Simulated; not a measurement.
# SrGa3, r2SCAN: a self-consistent calculation at fixed positions

Program: an electronic-structure code (development build), plane waves with its own PAW datasets. The cell is a known structure type with other elements put in, at an estimated volume. It was generated, and needn't be a real material.

## Input

Lengths are in Å, energies in eV and positions fractional. Keys for the starting density, mixing and convergence are left out.

```yaml
crystal:
  lattice:
    - [4.310247, 0.0, 0.0]
    - [0.0, 4.310247, 0.0]
    - [0.0, 0.0, 4.310247]
  atoms:
    - { symbol: Sr, position: [0.0, 0.0, 0.0] }
    - { symbol: Ga, position: [0.0, 0.5, 0.5] }
    - { symbol: Ga, position: [0.5, 0.0, 0.5] }
    - { symbol: Ga, position: [0.5, 0.5, 0.0] }
kpoints:
  mp_grid: { grid: [4, 4, 4], shift: [0.0, 0.0, 0.0] }
magnetization:
  spin_polarized: false
scf:
  occupations: { method: fermi_dirac }
  lower_state_search: "off"
hamiltonian:
  pseudopotentials: { kind: paw }
  xc: r2scan
basis:
  ecutwfc: 500
```

## Result

- Free energy: -14926.4697 eV per cell, -3731.6174 eV per atom (its zero depends on the PAW datasets)
- Energy extrapolated to zero smearing: -14926.4321 eV per cell
- Valence electrons: 49
- k-points at the start of the run: 10
- Spin: not polarised

Electrons near each atom are the smooth valence density's integral over a sphere (radii in Å: Sr 1.40, Ga 1.40). The spheres may overlap, only waves up to 11 Å⁻¹ are summed, and the values aren't ionic charges.

| Atom | Electrons |
|---|---|
| Sr 1 | 8.32 |
| Ga 2 | 11.94 |
| Ga 3 | 11.94 |
| Ga 4 | 11.94 |

Long-wave Fourier components of the smooth valence density, as its integral over the cell times exp(-iG·r), in electrons:

| h k l | d, Å | Re | Im |
|---|---|---|---|
| 0 0 1 | 4.310 | -4.07 | 0.00 |
| 0 1 0 | 4.310 | -4.07 | 0.00 |
| 1 0 0 | 4.310 | -4.07 | 0.00 |
| 0 1 1 | 3.048 | -4.47 | 0.00 |
| 0 1 -1 | 3.048 | -4.47 | 0.00 |
| 1 0 1 | 3.048 | -4.47 | 0.00 |
| 1 0 -1 | 3.048 | -4.47 | 0.00 |
| 1 1 0 | 3.048 | -4.47 | 0.00 |
| 1 -1 0 | 3.048 | -4.47 | 0.00 |
| 1 1 1 | 2.489 | 27.8 | 0.00 |
| 1 1 -1 | 2.489 | 27.8 | 0.00 |
| 1 -1 1 | 2.489 | 27.8 | 0.00 |
| 1 -1 -1 | 2.489 | 27.8 | 0.00 |
| 0 0 2 | 2.155 | 24.7 | 0.00 |

This state isn't known to be the ground state.
